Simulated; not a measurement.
# Bi2Cd2Br2N4, PBE: a self-consistent calculation at fixed positions

Program: an electronic-structure code (development build), plane waves with its own PAW datasets. The cell is a known structure type with other elements put in, then strained and with its atoms displaced. It was generated, and needn't be a real material.

## Input

Lengths are in Å, energies in eV and positions fractional. Keys for the starting density, mixing and convergence are left out.

```yaml
crystal:
  lattice:
    - [-0.001582, 3.721211, 0.009296]
    - [6.053261, -1.863165, 0.008978]
    - [0.14682, -0.022274, -8.929629]
  atoms:
    - { symbol: Bi, position: [0.316077, 0.5522, 0.314685] }
    - { symbol: Bi, position: [0.63755, 0.386297, 0.685546] }
    - { symbol: Cd, position: [0.022789, 0.992286, 0.507736] }
    - { symbol: Cd, position: [0.014267, 0.975386, 0.03043] }
    - { symbol: Br, position: [0.591814, 0.249881, 0.072383] }
    - { symbol: Br, position: [0.405146, 0.743141, 0.89744] }
    - { symbol: "N", position: [0.001273, 0.823391, 0.236288] }
    - { symbol: "N", position: [0.053731, 0.185614, 0.760669] }
    - { symbol: "N", position: [0.315251, 0.709335, 0.564647] }
    - { symbol: "N", position: [0.664025, 0.292643, 0.450758] }
kpoints:
  mp_grid: { grid: [5, 3, 2], shift: [0.5, 0.5, 0.5] }
magnetization:
  spin_polarized: false
scf:
  occupations: { method: cold, width: 0.0103 }
  lower_state_search: "off"
hamiltonian:
  pseudopotentials: { kind: paw }
  xc: pbe
basis:
  ecutwfc: 420
```

## Result

- Free energy: -48394.9923 eV per cell, -4839.4992 eV per atom (its zero depends on the PAW datasets)
- Energy extrapolated to zero smearing: -48394.9922 eV per cell
- Valence electrons: 104
- k-points at the start of the run: 15
- Spin: not polarised

Electrons near each atom are the smooth valence density's integral over a sphere (radii in Å: Bi 1.40, Cd 1.40, Br 1.40, N 1.02). The spheres may overlap, only waves up to 11 Å⁻¹ are summed, and the values aren't ionic charges.

| Atom | Electrons |
|---|---|
| Bi 1 | 12.56 |
| Bi 2 | 12.73 |
| Cd 3 | 18.51 |
| Cd 4 | 19.01 |
| Br 5 | 6.23 |
| Br 6 | 6.12 |
| N 7 | 4.52 |
| N 8 | 4.51 |
| N 9 | 4.40 |
| N 10 | 4.52 |

Long-wave Fourier components of the smooth valence density, as its integral over the cell times exp(-iG·r), in electrons:

| h k l | d, Å | Re | Im |
|---|---|---|---|
| 0 0 1 | 8.930 | -8.62 | -1.21 |
| 0 1 0 | 6.052 | 15.6 | -0.57 |
| 0 1 1 | 5.043 | 19.8 | 2.12 |
| 0 1 -1 | 4.977 | -0.94 | 3.75 |
| 0 0 2 | 4.465 | 18.9 | -7.58 |
| 0 1 2 | 3.618 | 28.3 | -5.08 |
| 0 1 -2 | 3.569 | 40.6 | 11.6 |
| 1 -1 0 | 3.558 | 24.3 | -7.42 |
| 1 0 0 | 3.556 | 17.5 | -6.41 |
| 1 -1 -1 | 3.315 | -3.03 | 1.86 |
| 1 0 -1 | 3.304 | 10.2 | 5.93 |
| 1 0 1 | 3.303 | -5.72 | -3.07 |
| 1 -1 1 | 3.295 | 6.17 | -2.93 |
| 0 2 0 | 3.026 | 17.7 | 8.52 |

This state isn't known to be the ground state.
